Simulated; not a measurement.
# VRu3B2, PBEsol +U with spin-orbit coupling: a self-consistent calculation at fixed positions

Program: an electronic-structure code (development build), plane waves with its own PAW datasets. The cell is a known structure type with other elements put in, then strained and with its atoms displaced. It was generated, and needn't be a real material.

## Input

Lengths are in Å, energies in eV and positions fractional. Keys for the starting density, mixing and convergence are left out.

```yaml
crystal:
  lattice:
    - [5.135665, 0.035353, 0.010942]
    - [-2.537216, 4.522686, -0.012126]
    - [0.006006, -0.004219, 2.827638]
  atoms:
    - { symbol: V, position: [0.005087, 0.99929, 0.986147], spin: 2, spin_axis: [0.99997, 0.00688, 0.00213] }
    - { symbol: Ru, position: [0.489574, 0.996107, 0.494046], spin: 2, spin_axis: [0.99997, 0.00688, 0.00213] }
    - { symbol: Ru, position: [0.496786, 0.501846, 0.484936], spin: 2, spin_axis: [0.99997, 0.00688, 0.00213] }
    - { symbol: Ru, position: [0.000527, 0.496451, 0.492238], spin: 2, spin_axis: [0.99997, 0.00688, 0.00213] }
    - { symbol: B, position: [0.328087, 0.662285, 0.984712] }
    - { symbol: B, position: [0.664399, 0.325607, 0.015895] }
kpoints:
  mp_grid: { grid: [4, 4, 6], shift: [0.0, 0.0, 0.0] }
magnetization:
  noncollinear: true
  spin_orbit: true
scf:
  occupations: { method: methfessel_paxton, width: 0.039 }
hamiltonian:
  pseudopotentials: { kind: paw_fr }
  xc: pbesol
  hubbard:
    projectors: all-electron-ortho-atomic
    sites:
      - { species: Ru, l: d, u_eff: 1.44 }
      - { species: V, l: d, u_eff: 4.21 }
basis:
  ecutwfc: 420
```

## Result

- Free energy: -20636.9397 eV per cell, -3439.4900 eV per atom (its zero depends on the PAW datasets)
- Energy extrapolated to zero smearing: -20636.9398 eV per cell
- Valence electrons: 67
- k-points at the start of the run: 96
- Spin: spinor wavefunctions
- Total spin moment of the cell: about (0.0, 0.0, 1.2) μB

Electrons near each atom are the smooth valence density's integral over a sphere (radii in Å: V 1.40, Ru 1.40, B 1.15). The spheres may overlap, only waves up to 11 Å⁻¹ are summed, and the values aren't ionic charges. The spin moments are the program's own, under a smooth weight round each atom that overlaps its neighbours', so an atom can show some of a neighbour's spin and they needn't add up to the total.

| Atom | Electrons | Spin moment (x, y, z), μB |
|---|---|---|
| V 1 | 11.92 | 0.05, -0.01, 2.29 |
| Ru 2 | 16.03 | -0.01, 0.00, -0.42 |
| Ru 3 | 16.07 | -0.01, 0.00, -0.48 |
| Ru 4 | 16.06 | -0.01, 0.00, -0.44 |
| B 5 | 3.79 | 0.00, 0.00, -0.11 |
| B 6 | 3.69 | 0.00, 0.00, -0.11 |

Eigenvalues of the Hubbard occupation matrices (spin and orbital together):

- V 1 3d: 0.03 0.08 0.08 0.09 0.10 0.33 0.38 0.76 0.80 0.97
- Ru 2 4d: 0.57 0.66 0.67 0.70 0.72 0.74 0.74 0.75 0.86 0.91
- Ru 3 4d: 0.54 0.66 0.68 0.70 0.71 0.74 0.74 0.76 0.87 0.91
- Ru 4 4d: 0.56 0.67 0.68 0.70 0.72 0.73 0.74 0.75 0.86 0.91

Long-wave Fourier components of the smooth valence density, as its integral over the cell times exp(-iG·r), in electrons:

| h k l | d, Å | Re | Im |
|---|---|---|---|
| 0 1 0 | 4.540 | -4.34 | 0.14 |
| 1 0 0 | 4.496 | -4.30 | -1.52 |
| 1 -1 0 | 4.444 | -4.39 | -0.14 |
| 0 0 1 | 2.828 | -16.9 | -0.98 |
| 1 1 0 | 2.623 | 1.21 | -0.92 |
| 1 -2 0 | 2.592 | 1.16 | -1.33 |
| 2 -1 0 | 2.568 | 1.10 | 0.18 |
| 0 1 -1 | 2.403 | 13.7 | -1.51 |
| 0 1 1 | 2.397 | 13.3 | 1.30 |
| 1 0 1 | 2.396 | 13.6 | 1.67 |
| 1 -1 1 | 2.391 | 13.3 | 0.19 |
| 1 0 -1 | 2.391 | 13.3 | -0.81 |
| 1 -1 -1 | 2.380 | 13.5 | -0.89 |
| 0 2 0 | 2.270 | 26.8 | 0.47 |

This state isn't known to be the ground state.
